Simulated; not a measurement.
# ZnAl2Se4, PBE: a self-consistent calculation at fixed positions

Program: an electronic-structure code (development build), plane waves with its own PAW datasets. The cell is strained, with displaced atoms. It was generated, and needn't be a real material.

## Input

Lengths are in Å, energies in eV and positions fractional. Keys for the starting density, mixing and convergence are left out.

```yaml
crystal:
  lattice:
    - [0.003336, 5.519065, -0.078803]
    - [5.573041, 0.003336, 0.223811]
    - [2.566534, 2.839244, -5.284554]
  atoms:
    - { symbol: Zn, position: [0.007421, 0.007684, 0.990765] }
    - { symbol: Al, position: [0.736276, 0.269238, 0.507003] }
    - { symbol: Se, position: [0.384536, 0.395731, 0.735464] }
    - { symbol: Se, position: [0.616622, 0.125156, 0.254793] }
    - { symbol: Se, position: [0.887797, 0.875028, 0.726947] }
    - { symbol: Se, position: [0.121885, 0.611465, 0.264817] }
    - { symbol: Al, position: [0.48614, 0.50978, 0.999461] }
kpoints:
  mp_grid: { grid: [4, 4, 4], shift: [0.5, 0.0, 0.5] }
magnetization:
  spin_polarized: false
scf:
  occupations: { method: fermi_dirac }
  lower_state_search: "off"
hamiltonian:
  pseudopotentials: { kind: paw }
  xc: pbe
basis:
  ecutwfc: 420
```

## Result

- Free energy: -26275.3759 eV per cell, -3753.6251 eV per atom (its zero depends on the PAW datasets)
- Energy extrapolated to zero smearing: -26275.3759 eV per cell
- Valence electrons: 82
- k-points at the start of the run: 32
- Spin: not polarised

Electrons near each atom are the smooth valence density's integral over a sphere (radii in Å: Zn 1.40, Al 1.40, Se 1.40). The spheres may overlap, only waves up to 11 Å⁻¹ are summed, and the values aren't ionic charges.

| Atom | Electrons |
|---|---|
| Zn 1 | 11.36 |
| Al 2 | 2.50 |
| Se 3 | 15.34 |
| Se 4 | 15.17 |
| Se 5 | 15.11 |
| Se 6 | 15.25 |
| Al 7 | 2.37 |

Long-wave Fourier components of the smooth valence density, as its integral over the cell times exp(-iG·r), in electrons:

| h k l | d, Å | Re | Im |
|---|---|---|---|
| 0 0 1 | 5.342 | 5.40 | 0.52 |
| 0 1 0 | 5.105 | 6.55 | -1.48 |
| 1 0 1 | 4.961 | 7.56 | -0.90 |
| 1 0 0 | 4.845 | 8.42 | 0.34 |
| 0 1 1 | 4.775 | 7.01 | -0.01 |
| 1 1 1 | 3.922 | 9.42 | 0.62 |
| 1 -1 0 | 3.910 | 9.32 | 0.00 |
| 1 -1 1 | 3.279 | 9.06 | 46.7 |
| 1 1 0 | 3.219 | 11.2 | 44.6 |
| 0 1 -1 | 3.116 | 10.0 | -1.02 |
| 1 1 2 | 3.107 | 10.9 | -44.3 |
| 1 -1 -1 | 3.044 | 7.93 | -44.1 |
| 1 0 2 | 3.033 | 10.1 | 1.51 |
| 1 0 -1 | 2.954 | 7.09 | -1.40 |

This state isn't known to be the ground state.
